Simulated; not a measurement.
# Li2Hg4, PBE0: a self-consistent calculation at fixed positions

Program: an electronic-structure code (development build), plane waves with its own PAW datasets. The cell is a known structure type with other elements put in, at an estimated volume. It was generated, and needn't be a real material.

## Input

Lengths are in Å, energies in eV and positions fractional. Keys for the starting density, mixing and convergence are left out.

```yaml
crystal:
  lattice:
    - [2.19743, 3.806055, 0.0]
    - [-2.19743, 3.806055, 0.0]
    - [0.0, 0.0, 6.779129]
  atoms:
    - { symbol: Li, position: [0.0, 0.0, 0.25] }
    - { symbol: Li, position: [0.0, 0.0, 0.75] }
    - { symbol: Hg, position: [0.3333, 0.3334, 0.46] }
    - { symbol: Hg, position: [0.6666, 0.6667, 0.96] }
    - { symbol: Hg, position: [0.3333, 0.3334, 0.04] }
    - { symbol: Hg, position: [0.6667, 0.6667, 0.54] }
kpoints:
  mp_grid: { grid: [3, 3, 2], shift: [0, 0, 0] }
magnetization:
  spin_polarized: false
scf:
  occupations: { method: fermi_dirac }
hamiltonian:
  pseudopotentials: { kind: paw }
  xc: pbe0
basis:
  ecutwfc: 420
```

## Result

The hybrid ran on the mesh above. Its free energy and density were then corrected to a 5×5×3 mesh, by adding the change that a PBE run showed between the two meshes.

- Free energy: -55664.7574 eV per cell, -9277.4596 eV per atom (its zero depends on the PAW datasets)
- Valence electrons: 86
- k-points at the start of the run: 8
- Spin: not polarised

Electrons near each atom are the smooth valence density's integral over a sphere (radii in Å: Li 1.40, Hg 1.40). The spheres may overlap, only waves up to 11 Å⁻¹ are summed, and the values aren't ionic charges.

| Atom | Electrons |
|---|---|
| Li 1 | 2.65 |
| Li 2 | 2.65 |
| Hg 3 | 18.85 |
| Hg 4 | 18.85 |
| Hg 5 | 18.85 |
| Hg 6 | 18.85 |

Long-wave Fourier components of the smooth valence density, as its integral over the cell times exp(-iG·r), in electrons:

| h k l | d, Å | Re | Im |
|---|---|---|---|
| 0 1 0 | 3.806 | -25.3 | 0.01 |
| 1 0 0 | 3.806 | -25.2 | 0.00 |
| 1 1 0 | 3.806 | -25.2 | 0.00 |
| 0 0 2 | 3.390 | 44.2 | 0.00 |
| 0 1 1 | 3.319 | -11.6 | 0.00 |
| 0 1 -1 | 3.319 | 11.6 | 0.00 |
| 1 0 1 | 3.319 | -11.6 | -0.01 |
| 1 0 -1 | 3.319 | 11.6 | 0.00 |
| 1 1 1 | 3.319 | 11.6 | -0.01 |
| 1 1 -1 | 3.319 | -11.6 | 0.00 |
| 0 1 2 | 2.531 | -21.9 | 0.01 |
| 0 1 -2 | 2.531 | -21.9 | 0.01 |
| 1 0 2 | 2.531 | -21.9 | -0.01 |
| 1 0 -2 | 2.531 | -21.9 | 0.00 |

This state isn't known to be the ground state.
